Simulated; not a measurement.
# NdH2, PBE: a self-consistent calculation at fixed positions

Program: an electronic-structure code (development build), plane waves with its own PAW datasets. The cell is strained, with displaced atoms. It was generated, and needn't be a real material.

## Input

Lengths are in Å, energies in eV and positions fractional. Keys for the starting density, mixing and convergence are left out.

```yaml
crystal:
  lattice:
    - [-0.035995, 2.767573, 2.706975]
    - [2.722867, -0.039743, 2.710724]
    - [2.734162, 2.782617, -0.051039]
  atoms:
    - { symbol: Nd, position: [0.040276, 0.009317, 0.941766] }
    - { symbol: H, position: [0.244252, 0.210427, 0.280863] }
    - { symbol: H, position: [0.80495, 0.724493, 0.70066] }
kpoints:
  mp_grid: { grid: [6, 6, 6], shift: [0.0, 0.5, 0.5] }
magnetization:
  spin_polarized: false
scf:
  occupations: { method: fermi_dirac }
  lower_state_search: "off"
hamiltonian:
  pseudopotentials: { kind: paw }
  xc: pbe
basis:
  ecutwfc: 420
```

## Result

- Free energy: -7362.7127 eV per cell, -2454.2376 eV per atom (its zero depends on the PAW datasets)
- Energy extrapolated to zero smearing: -7362.4138 eV per cell
- Valence electrons: 16
- k-points at the start of the run: 108
- Spin: not polarised

Electrons near each atom are the smooth valence density's integral over a sphere (radii in Å: Nd 1.40, H 0.66). The spheres may overlap, only waves up to 11 Å⁻¹ are summed, and the values aren't ionic charges.

| Atom | Electrons |
|---|---|
| Nd 1 | 11.49 |
| H 2 | 0.68 |
| H 3 | 0.67 |

Long-wave Fourier components of the smooth valence density, as its integral over the cell times exp(-iG·r), in electrons:

| h k l | d, Å | Re | Im |
|---|---|---|---|
| 0 0 1 | 3.215 | 6.19 | 2.49 |
| 0 1 0 | 3.196 | 7.08 | -0.39 |
| 1 0 0 | 3.192 | 7.10 | -1.80 |
| 1 1 1 | 3.136 | 6.88 | 0.38 |
| 1 0 1 | 2.795 | 4.52 | 0.83 |
| 0 1 1 | 2.746 | 4.23 | 1.41 |
| 1 1 0 | 2.734 | 4.15 | -1.88 |
| 0 1 -1 | 1.974 | 3.73 | -1.14 |
| 1 -1 0 | 1.968 | 3.90 | -0.92 |
| 1 0 -1 | 1.954 | 3.29 | -1.92 |
| 1 1 2 | 1.950 | 3.63 | 1.36 |
| 2 1 1 | 1.935 | 3.78 | -0.62 |
| 1 2 1 | 1.921 | 3.73 | 0.26 |
| 1 -1 1 | 1.690 | 1.77 | 0.33 |

This state isn't known to be the ground state.
